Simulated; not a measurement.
# Bi8Rh4, PBE +U: a self-consistent calculation at fixed positions

Program: an electronic-structure code (development build), plane waves with its own PAW datasets. The cell is strained, with displaced atoms. It was generated, and needn't be a real material.

## Input

Lengths are in Å, energies in eV and positions fractional. Keys for the starting density, mixing and convergence are left out.

```yaml
crystal:
  lattice:
    - [6.922448, 0.027633, 0.041181]
    - [-1.936137, 6.903085, 0.002063]
    - [-1.319816, -2.283657, 6.648455]
  atoms:
    - { symbol: Bi, position: [0.230723, 0.659207, 0.976116] }
    - { symbol: Bi, position: [0.764399, 0.297976, 0.041365] }
    - { symbol: Bi, position: [0.269157, 0.189375, 0.002795] }
    - { symbol: Bi, position: [0.756143, 0.843677, 0.05396] }
    - { symbol: Bi, position: [0.254842, 0.075272, 0.483586] }
    - { symbol: Bi, position: [0.747369, 0.936512, 0.545069] }
    - { symbol: Bi, position: [0.283301, 0.579942, 0.425804] }
    - { symbol: Bi, position: [0.736726, 0.471187, 0.554983] }
    - { symbol: Rh, position: [0.413646, 0.857692, 0.791441] }
    - { symbol: Rh, position: [0.563049, 0.115148, 0.211429] }
    - { symbol: Rh, position: [0.425214, 0.383961, 0.749408] }
    - { symbol: Rh, position: [0.540332, 0.494348, 0.222935] }
kpoints:
  mp_grid: { grid: [3, 3, 3], shift: [0.5, 0.5, 0.5] }
magnetization:
  spin_polarized: false
scf:
  occupations: { method: fermi_dirac, width: 0.014 }
  lower_state_search: "off"
hamiltonian:
  pseudopotentials: { kind: paw }
  xc: pbe
  hubbard:
    projectors: all-electron-ortho-atomic
    sites: [{ species: Rh, l: d, u_eff: 2.47 }]
basis:
  ecutwfc: 420
```

## Result

- Free energy: -124776.1739 eV per cell, -10398.0145 eV per atom (its zero depends on the PAW datasets)
- Energy extrapolated to zero smearing: -124776.1723 eV per cell
- Valence electrons: 188
- k-points at the start of the run: 14
- Spin: not polarised

Electrons near each atom are the smooth valence density's integral over a sphere (radii in Å: Bi 1.40, Rh 1.40). The spheres may overlap, only waves up to 11 Å⁻¹ are summed, and the values aren't ionic charges.

| Atom | Electrons |
|---|---|
| Bi 1 | 12.85 |
| Bi 2 | 12.99 |
| Bi 3 | 13.06 |
| Bi 4 | 12.77 |
| Bi 5 | 12.91 |
| Bi 6 | 12.71 |
| Bi 7 | 12.86 |
| Bi 8 | 12.86 |
| Rh 9 | 16.42 |
| Rh 10 | 16.62 |
| Rh 11 | 16.45 |
| Rh 12 | 16.70 |

Eigenvalues of the Hubbard occupation matrices (for one spin):

- Rh 9 4d: 0.78 0.83 0.89 0.91 0.92
- Rh 10 4d: 0.80 0.84 0.86 0.90 0.92
- Rh 11 4d: 0.79 0.84 0.88 0.90 0.92
- Rh 12 4d: 0.79 0.83 0.87 0.92 0.93

Long-wave Fourier components of the smooth valence density, as its integral over the cell times exp(-iG·r), in electrons:

| h k l | d, Å | Re | Im |
|---|---|---|---|
| 0 0 1 | 6.661 | 11.6 | -4.86 |
| 0 1 0 | 6.543 | -5.15 | -8.67 |
| 1 0 0 | 6.431 | -58.4 | -4.73 |
| 0 1 -1 | 5.668 | 14.0 | -6.60 |
| 1 -1 0 | 5.598 | 3.82 | -4.67 |
| 1 0 -1 | 5.403 | -21.5 | -3.59 |
| 1 -1 1 | 4.379 | -14.7 | 3.25 |
| 1 -1 -1 | 4.197 | -6.17 | 2.78 |
| 1 1 -1 | 4.136 | -12.5 | 12.1 |
| 1 0 1 | 4.110 | 12.8 | 1.25 |
| 0 1 1 | 4.060 | -7.44 | -1.90 |
| 1 1 0 | 3.978 | 9.54 | 12.4 |
| 0 1 -2 | 3.451 | 21.9 | 7.98 |
| 1 -2 0 | 3.403 | 21.6 | 16.7 |

This state isn't known to be the ground state.
